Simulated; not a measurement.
# NaS2Ti, a composed functional: a self-consistent calculation at fixed positions

Program: an electronic-structure code (development build), plane waves with its own PAW datasets. The cell is a known structure type with other elements put in, at an estimated volume. It was generated, and needn't be a real material.

## Input

Lengths are in Å, energies in eV and positions fractional. Keys for the starting density, mixing and convergence are left out.

```yaml
crystal:
  lattice:
    - [3.58161793, 0.0, 0.0]
    - [-1.79080896, 3.1017783, 0.0]
    - [-1.79080896, 1.03392576, 6.58420788]
  atoms:
    - { symbol: Na, position: [0.5, 0.5, 0.5] }
    - { symbol: S, position: [0.263, 0.737, 0.789] }
    - { symbol: S, position: [0.737, 0.263, 0.211] }
    - { symbol: Ti, position: [0.0, 0.0, 0.0], spin: 1.0 }
kpoints:
  mp_grid: { grid: [6, 6, 3], shift: [0, 0, 0] }
magnetization:
  spin_polarized: true
scf:
  occupations: { method: fermi_dirac }
hamiltonian:
  pseudopotentials: { kind: paw }
  xc:
    exchange: pbe
    correlation: pbe
    exx: [{ coeff: 0.389, omega: 0.984 }, { coeff: 0.102 }]
basis:
  ecutwfc: 420
```

## Result

- Free energy: -5797.1629 eV per cell, -1449.2907 eV per atom (its zero depends on the PAW datasets)
- Energy extrapolated to zero smearing: -5797.1628 eV per cell
- Valence electrons: 33
- k-points at the start of the run: 34
- Spin: collinear
- Total spin moment of the cell: about 1.0 μB

Electrons near each atom are the smooth valence density's integral over a sphere (radii in Å: Na 1.40, S 1.32, Ti 1.40). The spheres may overlap, only waves up to 11 Å⁻¹ are summed, and the values aren't ionic charges. The spin moments are the program's own, from other spheres that don't overlap.

| Atom | Electrons | Spin moment, μB |
|---|---|---|
| Na 1 | 8.33 | 0.00 |
| S 2 | 5.49 | -0.01 |
| S 3 | 5.49 | -0.01 |
| Ti 4 | 10.87 | 0.80 |

Long-wave Fourier components of the smooth valence density, as its integral over the cell times exp(-iG·r), in electrons:

| h k l | d, Å | Re | Im |
|---|---|---|---|
| 0 0 1 | 6.584 | 4.77 | 0.00 |
| 0 0 2 | 3.292 | 9.05 | 0.00 |
| 0 1 0 | 3.064 | 0.20 | 0.00 |
| 1 0 0 | 3.064 | 0.20 | 0.00 |
| 1 -1 -1 | 3.064 | 0.20 | 0.00 |
| 0 1 1 | 2.959 | 8.62 | 0.00 |
| 1 0 -1 | 2.959 | 8.62 | 0.00 |
| 1 -1 0 | 2.959 | 8.62 | 0.00 |
| 1 0 1 | 2.627 | 16.6 | 0.00 |
| 0 1 -1 | 2.627 | 16.6 | 0.00 |
| 1 -1 -2 | 2.627 | 16.6 | 0.00 |
| 1 0 -2 | 2.440 | -1.43 | 0.00 |
| 1 -1 1 | 2.440 | -1.43 | 0.00 |
| 0 1 2 | 2.440 | -1.43 | 0.00 |

This state isn't known to be the ground state.
